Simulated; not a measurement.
# Nb3CsO10Sr2, a composed functional: a self-consistent calculation at fixed positions

Program: an electronic-structure code (development build), plane waves with its own PAW datasets. The cell is strained, with displaced atoms. It was generated, and needn't be a real material.

## Input

Lengths are in Å, energies in eV and positions fractional. Keys for the starting density, mixing and convergence are left out.

```yaml
crystal:
  lattice:
    - [3.85798641, 0.1211664, -0.0607077]
    - [0.1211664, 3.70035249, -0.07065527]
    - [-0.23946272, -0.27870112, 14.71432085]
  atoms:
    - { symbol: Nb, position: [0.99470297, 0.99601626, 0.28599864] }
    - { symbol: Nb, position: [0.99154718, 0.98985011, 0.71816233] }
    - { symbol: Cs, position: [0.48835027, 0.50764233, 0.50153783] }
    - { symbol: Nb, position: [0.01003177, 0.0023708, 0.00130785] }
    - { symbol: O, position: [0.99387827, 0.99171164, 0.13110986] }
    - { symbol: O, position: [0.00624966, 0.00020534, 0.87446042] }
    - { symbol: O, position: [0.001666, 0.51802728, 0.99955104] }
    - { symbol: O, position: [0.49331864, 0.9954824, 0.0008196] }
    - { symbol: Sr, position: [0.49954648, 0.49556888, 0.1433734] }
    - { symbol: Sr, position: [0.4946626, 0.49851526, 0.85581243] }
    - { symbol: O, position: [3.922e-05, 0.99913838, 0.39099197] }
    - { symbol: O, position: [0.99165059, 0.0075716, 0.61205217] }
    - { symbol: O, position: [0.00258194, 0.51260949, 0.25883539] }
    - { symbol: O, position: [0.5081296, 0.97864711, 0.25877247] }
    - { symbol: O, position: [0.00829826, 0.49027901, 0.74164732] }
    - { symbol: O, position: [0.48967344, 0.00143682, 0.74177866] }
kpoints:
  mp_grid: { grid: [5, 5, 2], shift: [0.0, 0.5, 0.0] }
magnetization:
  spin_polarized: false
scf:
  occupations: { method: cold, width: 0.0291 }
  lower_state_search: "off"
hamiltonian:
  pseudopotentials: { kind: paw }
  xc: { exchange: r2scan, correlation: pbe }
basis:
  ecutwfc: 500
```

## Result

- Free energy: -32188.5294 eV per cell, -2011.7831 eV per atom (its zero depends on the PAW datasets)
- Energy extrapolated to zero smearing: -32188.5294 eV per cell
- Valence electrons: 128
- k-points at the start of the run: 26
- Spin: not polarised

Electrons near each atom are the smooth valence density's integral over a sphere (radii in Å: Nb 1.40, Cs 1.40, O 0.95, Sr 1.40). The spheres may overlap, only waves up to 11 Å⁻¹ are summed, and the values aren't ionic charges.

| Atom | Electrons |
|---|---|
| Nb 1 | 13.66 |
| Nb 2 | 13.54 |
| Cs 3 | 6.72 |
| Nb 4 | 13.08 |
| O 5 | 5.86 |
| O 6 | 5.89 |
| O 7 | 6.02 |
| O 8 | 5.93 |
| Sr 9 | 8.15 |
| Sr 10 | 8.15 |
| O 11 | 6.15 |
| O 12 | 6.10 |
| O 13 | 5.98 |
| O 14 | 5.90 |
| O 15 | 5.98 |
| O 16 | 5.91 |

Long-wave Fourier components of the smooth valence density, as its integral over the cell times exp(-iG·r), in electrons:

| h k l | d, Å | Re | Im |
|---|---|---|---|
| 0 0 1 | 14.701 | 20.3 | -0.01 |
| 0 0 2 | 7.351 | -16.0 | 0.20 |
| 0 0 3 | 4.900 | 14.1 | -0.38 |
| 1 0 0 | 3.851 | 29.1 | -0.79 |
| 1 0 -1 | 3.753 | 0.09 | -0.84 |
| 1 0 1 | 3.698 | 1.80 | -1.05 |
| 0 1 0 | 3.693 | 28.8 | 2.09 |
| 0 0 4 | 3.675 | 22.8 | -0.19 |
| 0 1 -1 | 3.613 | -0.49 | 0.58 |
| 0 1 1 | 3.551 | 2.30 | 0.28 |
| 1 0 -2 | 3.454 | -6.87 | -1.55 |
| 1 0 2 | 3.369 | -5.17 | -0.74 |
| 0 1 -2 | 3.349 | -5.67 | -0.78 |
| 0 1 2 | 3.252 | -5.74 | -0.32 |

This state isn't known to be the ground state.
